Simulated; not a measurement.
# Sn2Ni2Th2, a composed functional: a self-consistent calculation at fixed positions

Program: an electronic-structure code (development build), plane waves with its own PAW datasets. The cell is strained, with displaced atoms. It was generated, and needn't be a real material.

## Input

Lengths are in Å, energies in eV and positions fractional. Keys for the starting density, mixing and convergence are left out.

```yaml
crystal:
  lattice:
    - [-3.227223, 6.684284, 3.280436]
    - [3.381779, 0.047407, 3.340177]
    - [3.430783, 3.444721, -0.001597]
  atoms:
    - { symbol: Sn, position: [0.999902, 0.929109, 0.051521] }
    - { symbol: Sn, position: [0.509345, 0.504271, 0.998852] }
    - { symbol: Ni, position: [0.169643, 0.336321, 0.232496] }
    - { symbol: Ni, position: [0.650002, 0.892954, 0.235341] }
    - { symbol: Th, position: [0.249814, 0.733943, 0.477284] }
    - { symbol: Th, position: [0.747872, 0.254396, 0.556131] }
kpoints:
  mp_grid: { grid: [3, 5, 5], shift: [0.5, 0.5, 0.5] }
magnetization:
  spin_polarized: false
scf:
  occupations: { method: fermi_dirac }
  lower_state_search: "off"
hamiltonian:
  pseudopotentials: { kind: paw }
  xc: { exchange: slater, correlation: lyp }
basis:
  ecutwfc: 420
```

## Result

- Free energy: -48621.6590 eV per cell, -8103.6098 eV per atom (its zero depends on the PAW datasets)
- Energy extrapolated to zero smearing: -48621.6379 eV per cell
- Valence electrons: 88
- k-points at the start of the run: 38
- Spin: not polarised

Electrons near each atom are the smooth valence density's integral over a sphere (radii in Å: Sn 1.40, Ni 1.38, Th 1.40). The spheres may overlap, only waves up to 11 Å⁻¹ are summed, and the values aren't ionic charges.

| Atom | Electrons |
|---|---|
| Sn 1 | 12.37 |
| Sn 2 | 12.39 |
| Ni 3 | 17.70 |
| Ni 4 | 17.69 |
| Th 5 | 8.54 |
| Th 6 | 8.55 |

Long-wave Fourier components of the smooth valence density, as its integral over the cell times exp(-iG·r), in electrons:

| h k l | d, Å | Re | Im |
|---|---|---|---|
| 1 0 0 | 7.613 | -1.89 | -0.38 |
| 1 0 1 | 4.119 | -4.56 | -1.12 |
| 0 1 1 | 4.105 | 0.47 | -3.49 |
| 0 1 0 | 4.028 | 2.34 | 1.02 |
| 0 0 1 | 3.926 | 11.2 | -32.2 |
| 1 1 1 | 3.924 | 10.2 | 31.3 |
| 1 -1 0 | 3.852 | 15.6 | 23.9 |
| 2 0 0 | 3.806 | -4.56 | -28.4 |
| 2 0 1 | 3.380 | -0.38 | 4.77 |
| 1 -1 -1 | 3.366 | 0.92 | 9.71 |
| 1 1 0 | 3.326 | -2.07 | 7.79 |
| 2 1 1 | 3.085 | -3.24 | 3.78 |
| 1 0 -1 | 3.082 | 2.47 | 1.76 |
| 2 -1 0 | 3.048 | 2.11 | -10.7 |

This state isn't known to be the ground state.
